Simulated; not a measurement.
# Ce2I2O2Se6, PBE: a self-consistent calculation at fixed positions

Program: an electronic-structure code (development build), plane waves with its own PAW datasets. The cell is a known structure type with other elements put in, then strained and with its atoms displaced. It was generated, and needn't be a real material.

## Input

Lengths are in Å, energies in eV and positions fractional. Keys for the starting density, mixing and convergence are left out.

```yaml
crystal:
  lattice:
    - [4.249457, -0.011472, -0.032704]
    - [2.145325, -7.448218, 0.091279]
    - [0.085136, 0.156056, -11.468135]
  atoms:
    - { symbol: Ce, position: [0.016331, 0.994401, 0.003458] }
    - { symbol: Ce, position: [0.020884, 0.996117, 0.499177] }
    - { symbol: I, position: [0.46892, 0.076666, 0.754563] }
    - { symbol: I, position: [0.547804, 0.914326, 0.251904] }
    - { symbol: O, position: [0.738039, 0.513147, 0.751509] }
    - { symbol: O, position: [0.250187, 0.481555, 0.249576] }
    - { symbol: Se, position: [0.05097, 0.885154, 0.752139] }
    - { symbol: Se, position: [0.926763, 0.118823, 0.250697] }
    - { symbol: Se, position: [0.364724, 0.240727, 0.946594] }
    - { symbol: Se, position: [0.609602, 0.764855, 0.445595] }
    - { symbol: Se, position: [0.640092, 0.74747, 0.052405] }
    - { symbol: Se, position: [0.367486, 0.242324, 0.555931] }
kpoints:
  mp_grid: { grid: [5, 3, 2], shift: [0.0, 0.5, 0.0] }
magnetization:
  spin_polarized: false
scf:
  occupations: { method: fermi_dirac }
  lower_state_search: "off"
hamiltonian:
  pseudopotentials: { kind: paw }
  xc: pbe
basis:
  ecutwfc: 420
```

## Result

- Free energy: -62116.4758 eV per cell, -5176.3730 eV per atom (its zero depends on the PAW datasets)
- Energy extrapolated to zero smearing: -62116.0797 eV per cell
- Valence electrons: 166
- k-points at the start of the run: 16
- Spin: not polarised

Electrons near each atom are the smooth valence density's integral over a sphere (radii in Å: Ce 1.40, I 1.40, O 0.95, Se 1.40). The spheres may overlap, only waves up to 11 Å⁻¹ are summed, and the values aren't ionic charges.

| Atom | Electrons |
|---|---|
| Ce 1 | 9.34 |
| Ce 2 | 9.39 |
| I 3 | 15.20 |
| I 4 | 15.19 |
| O 5 | 5.19 |
| O 6 | 5.19 |
| Se 7 | 15.07 |
| Se 8 | 15.02 |
| Se 9 | 15.05 |
| Se 10 | 15.11 |
| Se 11 | 15.01 |
| Se 12 | 15.00 |

Long-wave Fourier components of the smooth valence density, as its integral over the cell times exp(-iG·r), in electrons:

| h k l | d, Å | Re | Im |
|---|---|---|---|
| 0 0 1 | 11.464 | 0.61 | -0.08 |
| 0 1 0 | 7.440 | 59.3 | 0.83 |
| 0 1 -1 | 6.323 | -14.2 | -0.41 |
| 0 1 1 | 6.162 | 11.9 | 0.58 |
| 0 0 2 | 5.732 | -6.28 | 1.37 |
| 0 1 -2 | 4.604 | -13.9 | -1.47 |
| 0 1 2 | 4.480 | -14.9 | 2.40 |
| 1 1 0 | 4.092 | -25.8 | -0.68 |
| 1 0 0 | 4.080 | -22.5 | 0.19 |
| 1 0 1 | 3.871 | 18.7 | 1.52 |
| 1 1 1 | 3.862 | -16.2 | 0.43 |
| 1 1 -1 | 3.845 | 14.2 | 1.40 |
| 0 0 3 | 3.821 | -0.28 | -0.15 |
| 1 0 -1 | 3.817 | -15.4 | 1.50 |

This state isn't known to be the ground state.
